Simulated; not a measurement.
# K2Cr2S4, PBE: a self-consistent calculation at fixed positions

Program: an electronic-structure code (development build), plane waves with its own PAW datasets. The cell is a known structure type with other elements put in, then strained and with its atoms displaced. It was generated, and needn't be a real material.

## Input

Lengths are in Å, energies in eV and positions fractional. Keys for the starting density, mixing and convergence are left out.

```yaml
crystal:
  lattice:
    - [4.248267, 0.034385, -0.100013]
    - [0.038693, 4.743534, 0.019541]
    - [-0.221661, 0.038488, 9.325871]
  atoms:
    - { symbol: K, position: [0.22726, 0.749586, 0.338285] }
    - { symbol: K, position: [0.789252, 0.245515, 0.672895] }
    - { symbol: Cr, position: [0.778343, 0.23924, 0.082894], spin: 3, spin_axis: [-0.73977, 0.5813, 0.33888] }
    - { symbol: Cr, position: [0.255622, 0.751931, 0.914477], spin: 3, spin_axis: [0.34922, 0.93085, -0.10752] }
    - { symbol: S, position: [0.745744, 0.724677, 0.04871] }
    - { symbol: S, position: [0.256064, 0.234787, 0.957838] }
    - { symbol: S, position: [0.743603, 0.254693, 0.350992] }
    - { symbol: S, position: [0.238016, 0.711815, 0.648811] }
kpoints:
  mp_grid: { grid: [4, 4, 2], shift: [0.0, 0.0, 0.5] }
magnetization:
  noncollinear: true
  spin_orbit: false
scf:
  occupations: { method: fermi_dirac }
hamiltonian:
  pseudopotentials: { kind: paw }
  xc: pbe
basis:
  ecutwfc: 420
```

## Result

- Free energy: -13444.6709 eV per cell, -1680.5839 eV per atom (its zero depends on the PAW datasets)
- Energy extrapolated to zero smearing: -13444.5940 eV per cell
- Valence electrons: 70
- k-points at the start of the run: 16
- Spin: spinor wavefunctions
- Total spin moment of the cell: about (-1.5, 5.8, 0.9) μB

Electrons near each atom are the smooth valence density's integral over a sphere (radii in Å: K 1.40, Cr 1.40, S 1.32). The spheres may overlap, only waves up to 11 Å⁻¹ are summed, and the values aren't ionic charges. The spin moments are the program's own, under a smooth weight round each atom that overlaps its neighbours', so an atom can show some of a neighbour's spin and they needn't add up to the total.

| Atom | Electrons | Spin moment (x, y, z), μB |
|---|---|---|
| K 1 | 7.87 | 0.00, 0.00, 0.00 |
| K 2 | 7.88 | 0.00, 0.00, 0.00 |
| Cr 3 | 13.23 | -0.69, 2.68, 0.41 |
| Cr 4 | 13.20 | -0.69, 2.69, 0.41 |
| S 5 | 5.45 | -0.01, 0.03, 0.00 |
| S 6 | 5.47 | -0.01, 0.04, 0.01 |
| S 7 | 5.18 | 0.04, -0.15, -0.02 |
| S 8 | 5.21 | 0.04, -0.13, -0.02 |

Long-wave Fourier components of the smooth valence density, as its integral over the cell times exp(-iG·r), in electrons:

| h k l | d, Å | Re | Im |
|---|---|---|---|
| 0 0 1 | 9.318 | 18.5 | 0.25 |
| 0 1 0 | 4.743 | -0.37 | -0.13 |
| 0 0 2 | 4.659 | 8.93 | 0.37 |
| 1 0 0 | 4.244 | 3.95 | -0.29 |
| 0 1 1 | 4.242 | -3.24 | -1.01 |
| 0 1 -1 | 4.212 | 5.41 | 0.04 |
| 1 0 -1 | 3.933 | -8.73 | 0.54 |
| 1 0 1 | 3.795 | 8.18 | 0.13 |
| 0 1 2 | 3.338 | -17.2 | 0.72 |
| 0 1 -2 | 3.309 | 18.0 | -0.17 |
| 1 0 -2 | 3.214 | -24.0 | 2.00 |
| 1 1 0 | 3.189 | 29.6 | -1.74 |
| 1 -1 0 | 3.137 | -29.1 | 2.75 |
| 0 0 3 | 3.106 | 19.2 | -1.33 |

This state isn't known to be the ground state.
